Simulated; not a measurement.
# Cd3Sr, PBE: a self-consistent calculation at fixed positions

Program: an electronic-structure code (development build), plane waves with its own PAW datasets. The cell is a known structure type with other elements put in, then strained and with its atoms displaced. It was generated, and needn't be a real material.

## Input

Lengths are in Å, energies in eV and positions fractional. Keys for the starting density, mixing and convergence are left out.

```yaml
crystal:
  lattice:
    - [4.726403, -0.001811, 0.001443]
    - [-0.001811, 4.729944, -0.004969]
    - [0.001407, -0.004848, 4.619735]
  atoms:
    - { symbol: Cd, position: [0.047948, 0.480264, 0.603524] }
    - { symbol: Cd, position: [0.481725, 0.089664, 0.492613] }
    - { symbol: Cd, position: [0.506564, 0.488491, 0.929595] }
    - { symbol: Sr, position: [0.955452, 0.058906, 0.979844] }
kpoints:
  mp_grid: { grid: [4, 4, 4], shift: [0.0, 0.5, 0.0] }
magnetization:
  spin_polarized: false
scf:
  occupations: { method: fermi_dirac, width: 0.137 }
  lower_state_search: "off"
hamiltonian:
  pseudopotentials: { kind: paw }
  xc: pbe
basis:
  ecutwfc: 420
```

## Result

- Free energy: -28306.9395 eV per cell, -7076.7349 eV per atom (its zero depends on the PAW datasets)
- Energy extrapolated to zero smearing: -28306.8637 eV per cell
- Valence electrons: 70
- k-points at the start of the run: 32
- Spin: not polarised

Electrons near each atom are the smooth valence density's integral over a sphere (radii in Å: Cd 1.40, Sr 1.40). The spheres may overlap, only waves up to 11 Å⁻¹ are summed, and the values aren't ionic charges.

| Atom | Electrons |
|---|---|
| Cd 1 | 18.88 |
| Cd 2 | 18.79 |
| Cd 3 | 18.85 |
| Sr 4 | 8.18 |

Long-wave Fourier components of the smooth valence density, as its integral over the cell times exp(-iG·r), in electrons:

| h k l | d, Å | Re | Im |
|---|---|---|---|
| 0 1 0 | 4.730 | -12.7 | -14.8 |
| 1 0 0 | 4.726 | -10.8 | -4.26 |
| 0 0 1 | 4.620 | -8.06 | 17.3 |
| 1 -1 0 | 3.345 | -5.88 | -1.58 |
| 1 1 0 | 3.342 | -7.59 | 8.71 |
| 0 1 -1 | 3.308 | -10.4 | 20.9 |
| 1 0 1 | 3.305 | -2.60 | 10.4 |
| 1 0 -1 | 3.303 | -6.74 | 3.46 |
| 0 1 1 | 3.301 | -7.54 | -8.39 |
| 1 -1 1 | 2.712 | 29.9 | 4.06 |
| 1 1 -1 | 2.709 | 37.4 | -5.99 |
| 1 -1 -1 | 2.707 | 36.2 | 5.55 |
| 1 1 1 | 2.706 | 35.0 | -8.20 |
| 0 2 0 | 2.365 | 28.8 | -7.90 |

This state isn't known to be the ground state.
